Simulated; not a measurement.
# NiCr, PBE: a self-consistent calculation at fixed positions

Program: an electronic-structure code (development build), plane waves with its own PAW datasets. The cell is a known structure type with other elements put in, at an estimated volume. It was generated, and needn't be a real material.

## Input

Lengths are in Å, energies in eV and positions fractional. Keys for the starting density, mixing and convergence are left out.

```yaml
crystal:
  lattice:
    - [2.51052828, 0.0, 0.0]
    - [-1.25526414, 2.17418127, 0.0]
    - [0.0, 0.0, 4.06705581]
  atoms:
    - { symbol: Ni, position: [0.333333333, 0.666666667, 0.25], spin: 1.95, spin_axis: [0.0, 0.0, 1.0] }
    - { symbol: Cr, position: [0.666666667, 0.333333333, 0.75], spin: 2.92, spin_axis: [0.86603, 0.0, -0.5] }
kpoints:
  mp_grid: { grid: [8, 8, 5], shift: [0.0, 0.0, 0.5] }
magnetization:
  noncollinear: true
  spin_orbit: false
scf:
  occupations: { method: fermi_dirac, width: 0.0438 }
hamiltonian:
  pseudopotentials: { kind: paw }
  xc: pbe
basis:
  ecutwfc: 420
```

## Result

The moments were held by a constraint that the input above leaves out: spin_locking {"lock_directions": true}.

- Free energy: -9217.2385 eV per cell, -4608.6192 eV per atom (its zero depends on the PAW datasets)
- Energy extrapolated to zero smearing: -9217.2286 eV per cell
- Valence electrons: 32
- k-points at the start of the run: 30
- Spin: spinor wavefunctions, with every site's spin moment under 0.01 μB

Electrons near each atom are the smooth valence density's integral over a sphere (radii in Å: Ni 1.38, Cr 1.40). The spheres may overlap, only waves up to 11 Å⁻¹ are summed, and the values aren't ionic charges.

| Atom | Electrons |
|---|---|
| Ni 1 | 18.15 |
| Cr 2 | 13.96 |

Long-wave Fourier components of the smooth valence density, as its integral over the cell times exp(-iG·r), in electrons:

| h k l | d, Å | Re | Im |
|---|---|---|---|
| 0 0 1 | 4.067 | 0.00 | -4.21 |
| 0 1 0 | 2.174 | -9.13 | 3.48 |
| 1 0 0 | 2.174 | -9.13 | -3.48 |
| 1 -1 0 | 2.174 | -9.13 | 3.48 |
| 0 0 2 | 2.034 | -17.3 | 0.00 |
| 1 0 1 | 1.917 | -14.1 | 1.91 |
| 1 0 -1 | 1.917 | 14.1 | -1.91 |
| 1 -1 1 | 1.917 | 14.1 | 1.91 |
| 1 -1 -1 | 1.917 | -14.1 | -1.91 |
| 0 1 1 | 1.917 | 14.1 | 1.91 |
| 0 1 -1 | 1.917 | -14.1 | -1.91 |
| 0 1 2 | 1.485 | 6.05 | -2.85 |
| 0 1 -2 | 1.485 | 6.05 | -2.85 |
| 1 0 2 | 1.485 | 6.05 | 2.85 |
